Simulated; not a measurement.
# In4La4Mg2, HSE06: a self-consistent calculation at fixed positions

Program: an electronic-structure code (development build), plane waves with its own PAW datasets. The cell is a known structure type with other elements put in, at an estimated volume. It was generated, and needn't be a real material.

## Input

Lengths are in Å, energies in eV and positions fractional. Keys for the starting density, mixing and convergence are left out.

```yaml
crystal:
  lattice:
    - [8.509836, 0.0, 0.0]
    - [0.0, 8.509836, 0.0]
    - [0.0, 0.0, 4.257765]
  atoms:
    - { symbol: In, position: [0.3805, 0.8805, 0.0] }
    - { symbol: In, position: [0.1195, 0.3805, 0.0] }
    - { symbol: In, position: [0.6195, 0.1195, 0.0] }
    - { symbol: In, position: [0.8805, 0.6195, 0.0] }
    - { symbol: La, position: [0.17368, 0.67368, 0.5] }
    - { symbol: La, position: [0.32632, 0.17368, 0.5] }
    - { symbol: La, position: [0.82632, 0.32632, 0.5] }
    - { symbol: La, position: [0.67368, 0.82632, 0.5] }
    - { symbol: Mg, position: [0.0, 0.0, 0.0] }
    - { symbol: Mg, position: [0.5, 0.5, 0.0] }
kpoints:
  mp_grid: { grid: [1, 1, 3], shift: [0, 0, 0] }
magnetization:
  spin_polarized: false
scf:
  occupations: { method: fermi_dirac }
hamiltonian:
  pseudopotentials: { kind: paw }
  xc: hse06
basis:
  ecutwfc: 420
```

## Result

The hybrid ran on the mesh above. Its free energy and density were then corrected to a 2×2×4 mesh, by adding the change that a PBE run showed between the two meshes.

- Free energy: -51278.1690 eV per cell, -5127.8169 eV per atom (its zero depends on the PAW datasets)
- Valence electrons: 116
- k-points at the start of the run: 2
- Spin: not polarised

Electrons near each atom are the smooth valence density's integral over a sphere (radii in Å: In 1.40, La 1.40, Mg 1.40). The spheres may overlap, only waves up to 11 Å⁻¹ are summed, and the values aren't ionic charges.

| Atom | Electrons |
|---|---|
| In 1 | 11.58 |
| In 2 | 11.58 |
| In 3 | 11.58 |
| In 4 | 11.58 |
| La 5 | 8.14 |
| La 6 | 8.14 |
| La 7 | 8.14 |
| La 8 | 8.14 |
| Mg 9 | 8.73 |
| Mg 10 | 8.73 |

Long-wave Fourier components of the smooth valence density, as the integral over the cell of the density times exp(-iG·r), in electrons:

| h k l | d, Å | Re | Im |
|---|---|---|---|
| 1 1 0 | 6.017 | -13.1 | 0.00 |
| 1 -1 0 | 6.017 | -13.1 | 0.00 |
| 0 0 1 | 4.258 | 29.8 | 0.00 |
| 0 2 0 | 4.255 | 4.50 | 0.00 |
| 2 0 0 | 4.255 | 4.50 | 0.00 |
| 1 2 0 | 3.806 | 8.81 | 0.00 |
| 1 -2 0 | 3.806 | -8.81 | 0.00 |
| 2 1 0 | 3.806 | -8.81 | 0.00 |
| 2 -1 0 | 3.806 | 8.81 | 0.00 |
| 1 1 1 | 3.476 | 1.10 | 0.00 |
| 1 1 -1 | 3.476 | 1.10 | 0.00 |
| 1 -1 1 | 3.476 | 1.10 | 0.00 |
| 1 -1 -1 | 3.476 | 1.10 | 0.00 |
| 0 2 1 | 3.010 | 25.1 | 0.00 |

This state isn't known to be the ground state.
